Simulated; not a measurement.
# Y2Sb2Ni2, a composed functional: a self-consistent calculation at fixed positions

Program: an electronic-structure code (development build), plane waves with its own PAW datasets. The cell is strained, with displaced atoms. It was generated, and needn't be a real material.

## Input

Lengths are in Å, energies in eV and positions fractional. Keys for the starting density, mixing and convergence are left out.

```yaml
crystal:
  lattice:
    - [-3.01091, -0.050077, 2.951377]
    - [3.264278, 0.083968, 3.204745]
    - [0.134044, 6.254694, 0.033891]
  atoms:
    - { symbol: "Y", position: [0.999671, 0.026919, 0.487379] }
    - { symbol: "Y", position: [0.532729, 0.504439, 0.002481] }
    - { symbol: Sb, position: [0.998416, 0.015431, 0.982334] }
    - { symbol: Sb, position: [0.512485, 0.467076, 0.514106] }
    - { symbol: Ni, position: [0.975966, 0.510801, 0.245548], spin: 2.0 }
    - { symbol: Ni, position: [0.489091, 0.008445, 0.751456], spin: 2.0 }
kpoints:
  mp_grid: { grid: [3, 2, 2], shift: [0, 0, 0] }
magnetization:
  spin_polarized: true
scf:
  occupations: { method: fermi_dirac, width: 0.0881 }
hamiltonian:
  pseudopotentials: { kind: paw }
  xc:
    exchange: pbe
    correlation: pbe
    exx: { coeff: 0.287, omega: 0.181 }
basis:
  ecutwfc: 420
```

## Result

The hybrid ran on the mesh above. Its free energy and density were then corrected to a 4×4×3 mesh, by adding the change that a PBE run showed between the two meshes.

- Free energy: -32362.0538 eV per cell, -5393.6756 eV per atom (its zero depends on the PAW datasets)
- Valence electrons: 88
- k-points at the start of the run: 8
- Spin: collinear, with every site's spin moment under 0.01 μB

Electrons near each atom are the smooth valence density's integral over a sphere (radii in Å: Y 1.40, Sb 1.40, Ni 1.38). The spheres may overlap, only waves up to 11 Å⁻¹ are summed, and the values aren't ionic charges.

| Atom | Electrons |
|---|---|
| Y 1 | 9.04 |
| Y 2 | 9.06 |
| Sb 3 | 13.36 |
| Sb 4 | 13.38 |
| Ni 5 | 17.98 |
| Ni 6 | 18.06 |

Long-wave Fourier components of the smooth valence density, as the integral over the cell of the density times exp(-iG·r), in electrons:

| h k l | d, Å | Re | Im |
|---|---|---|---|
| 0 0 1 | 6.250 | 0.63 | 1.76 |
| 0 1 0 | 4.571 | 0.08 | -4.38 |
| 1 0 0 | 4.215 | 0.05 | 3.78 |
| 0 1 1 | 3.756 | 9.36 | 32.4 |
| 0 1 -1 | 3.626 | 5.25 | -27.2 |
| 1 0 -1 | 3.532 | 4.81 | 30.1 |
| 1 0 1 | 3.458 | 11.2 | -28.6 |
| 1 -1 0 | 3.128 | 1.26 | -6.40 |
| 0 0 2 | 3.125 | 0.98 | 0.53 |
| 1 1 0 | 3.070 | 0.83 | -3.16 |
| 1 -1 -1 | 2.845 | 0.92 | 0.51 |
| 1 1 1 | 2.765 | -1.55 | -0.97 |
| 1 -1 1 | 2.751 | -1.31 | 2.40 |
| 1 1 -1 | 2.747 | 0.51 | -3.24 |

This state isn't known to be the ground state.
